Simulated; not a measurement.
# NdSi2Ru3, PBE +U: a self-consistent calculation at fixed positions

Program: an electronic-structure code (development build), plane waves with its own PAW datasets. The cell is a known structure type with other elements put in, at an estimated volume. It was generated, and needn't be a real material.

## Input

Lengths are in Å, energies in eV and positions fractional. Keys for the starting density, mixing and convergence are left out.

```yaml
crystal:
  lattice:
    - [5.882671, 0.0, 0.0]
    - [-2.941335, 5.094544, 0.0]
    - [0.0, 0.0, 3.197335]
  atoms:
    - { symbol: Nd, position: [0.0, 0.0, 0.0] }
    - { symbol: Si, position: [0.3333, 0.6667, 0.0] }
    - { symbol: Si, position: [0.6666, 0.3333, 0.0] }
    - { symbol: Ru, position: [0.5, 0.0, 0.5] }
    - { symbol: Ru, position: [0.5, 0.5, 0.5] }
    - { symbol: Ru, position: [0.0, 0.5, 0.5] }
kpoints:
  mp_grid: { grid: [4, 4, 6], shift: [0.0, 0.0, 0.5] }
magnetization:
  spin_polarized: false
scf:
  occupations: { method: gaussian, width: 0.028 }
hamiltonian:
  pseudopotentials: { kind: paw }
  xc: pbe
  hubbard:
    projectors: all-electron-ortho-atomic
    sites: [{ species: Nd, l: f, u_eff: 2.15 }]
basis:
  ecutwfc: 420
```

## Result

- Free energy: -26238.8441 eV per cell, -4373.1407 eV per atom (its zero depends on the PAW datasets)
- Energy extrapolated to zero smearing: -26238.8402 eV per cell
- Valence electrons: 70
- k-points at the start of the run: 48 (the crystal's symmetry wasn't imposed)
- Spin: not polarised

Electrons near each atom are the smooth valence density's integral over a sphere (radii in Å: Nd 1.40, Si 1.40, Ru 1.40). The spheres may overlap, only waves up to 11 Å⁻¹ are summed, and the values aren't ionic charges.

| Atom | Electrons |
|---|---|
| Nd 1 | 11.53 |
| Si 2 | 4.42 |
| Si 3 | 4.42 |
| Ru 4 | 15.54 |
| Ru 5 | 15.54 |
| Ru 6 | 15.54 |

Eigenvalues of the Hubbard occupation matrices (for one spin):

- Nd 1 4f: 0.01 0.01 0.01 0.04 0.04 0.63 0.95

Long-wave Fourier components of the smooth valence density, as its integral over the cell times exp(-iG·r), in electrons:

| h k l | d, Å | Re | Im |
|---|---|---|---|
| 0 1 0 | 5.095 | -5.51 | 0.00 |
| 1 0 0 | 5.095 | -5.51 | 0.00 |
| 1 -1 0 | 5.095 | -5.51 | 0.00 |
| 0 0 1 | 3.197 | -21.1 | 0.00 |
| 1 1 0 | 2.941 | -1.24 | 0.00 |
| 1 -2 0 | 2.941 | -1.24 | 0.00 |
| 2 -1 0 | 2.941 | -1.24 | 0.00 |
| 0 1 1 | 2.708 | 13.6 | 0.00 |
| 0 1 -1 | 2.708 | 13.6 | 0.00 |
| 1 0 1 | 2.708 | 13.6 | 0.00 |
| 1 0 -1 | 2.708 | 13.6 | 0.00 |
| 1 -1 1 | 2.708 | 13.6 | 0.00 |
| 1 -1 -1 | 2.708 | 13.6 | 0.00 |
| 0 2 0 | 2.547 | 28.9 | 0.00 |

This state isn't known to be the ground state.
